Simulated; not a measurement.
# In2Sn4Y4, PBEsol: a self-consistent calculation at fixed positions

Program: an electronic-structure code (development build), plane waves with its own PAW datasets. The cell is a known structure type with other elements put in, at an estimated volume. It was generated, and needn't be a real material.

## Input

Lengths are in Å, energies in eV and positions fractional. Keys for the starting density, mixing and convergence are left out.

```yaml
crystal:
  lattice:
    - [7.646934, 0.0, 0.0]
    - [0.0, 7.646934, 0.0]
    - [0.0, 0.0, 4.413231]
  atoms:
    - { symbol: In, position: [0.0, 0.0, 0.0] }
    - { symbol: In, position: [0.5, 0.5, 0.0] }
    - { symbol: Sn, position: [0.38147, 0.88147, 0.0] }
    - { symbol: Sn, position: [0.11853, 0.38147, 0.0] }
    - { symbol: Sn, position: [0.61853, 0.11853, 0.0] }
    - { symbol: Sn, position: [0.88147, 0.61853, 0.0] }
    - { symbol: "Y", position: [0.17917, 0.67917, 0.5] }
    - { symbol: "Y", position: [0.32083, 0.17917, 0.5] }
    - { symbol: "Y", position: [0.82083, 0.32083, 0.5] }
    - { symbol: "Y", position: [0.67917, 0.82083, 0.5] }
kpoints:
  mp_grid: { grid: [3, 3, 4], shift: [0.0, 0.0, 0.5] }
magnetization:
  spin_polarized: false
scf:
  occupations: { method: fermi_dirac }
  lower_state_search: "off"
hamiltonian:
  pseudopotentials: { kind: paw }
  xc: pbesol
basis:
  ecutwfc: 420
```

## Result

- Free energy: -50036.2377 eV per cell, -5003.6238 eV per atom (its zero depends on the PAW datasets)
- Energy extrapolated to zero smearing: -50036.1457 eV per cell
- Valence electrons: 126
- k-points at the start of the run: 6
- Spin: not polarised

Electrons near each atom are the smooth valence density's integral over a sphere (radii in Å: In 1.40, Sn 1.40, Y 1.40). The spheres may overlap, only waves up to 11 Å⁻¹ are summed, and the values aren't ionic charges.

| Atom | Electrons |
|---|---|
| In 1 | 11.45 |
| In 2 | 11.45 |
| Sn 3 | 12.52 |
| Sn 4 | 12.52 |
| Sn 5 | 12.52 |
| Sn 6 | 12.52 |
| Y 7 | 8.87 |
| Y 8 | 8.87 |
| Y 9 | 8.87 |
| Y 10 | 8.87 |

Long-wave Fourier components of the smooth valence density, as its integral over the cell times exp(-iG·r), in electrons:

| h k l | d, Å | Re | Im |
|---|---|---|---|
| 1 1 0 | 5.407 | -9.80 | 0.00 |
| 1 -1 0 | 5.407 | -9.80 | 0.00 |
| 0 0 1 | 4.413 | 32.4 | 0.00 |
| 0 2 0 | 3.824 | 4.61 | 0.00 |
| 2 0 0 | 3.824 | 4.61 | 0.00 |
| 1 2 0 | 3.420 | 7.84 | 0.00 |
| 1 -2 0 | 3.420 | -7.84 | 0.00 |
| 2 1 0 | 3.420 | -7.84 | 0.00 |
| 2 -1 0 | 3.420 | 7.84 | 0.00 |
| 1 1 1 | 3.419 | 1.63 | 0.00 |
| 1 1 -1 | 3.419 | 1.63 | 0.00 |
| 1 -1 1 | 3.419 | 1.63 | 0.00 |
| 1 -1 -1 | 3.419 | 1.63 | 0.00 |
| 0 2 1 | 2.890 | 29.5 | 0.00 |

This state isn't known to be the ground state.
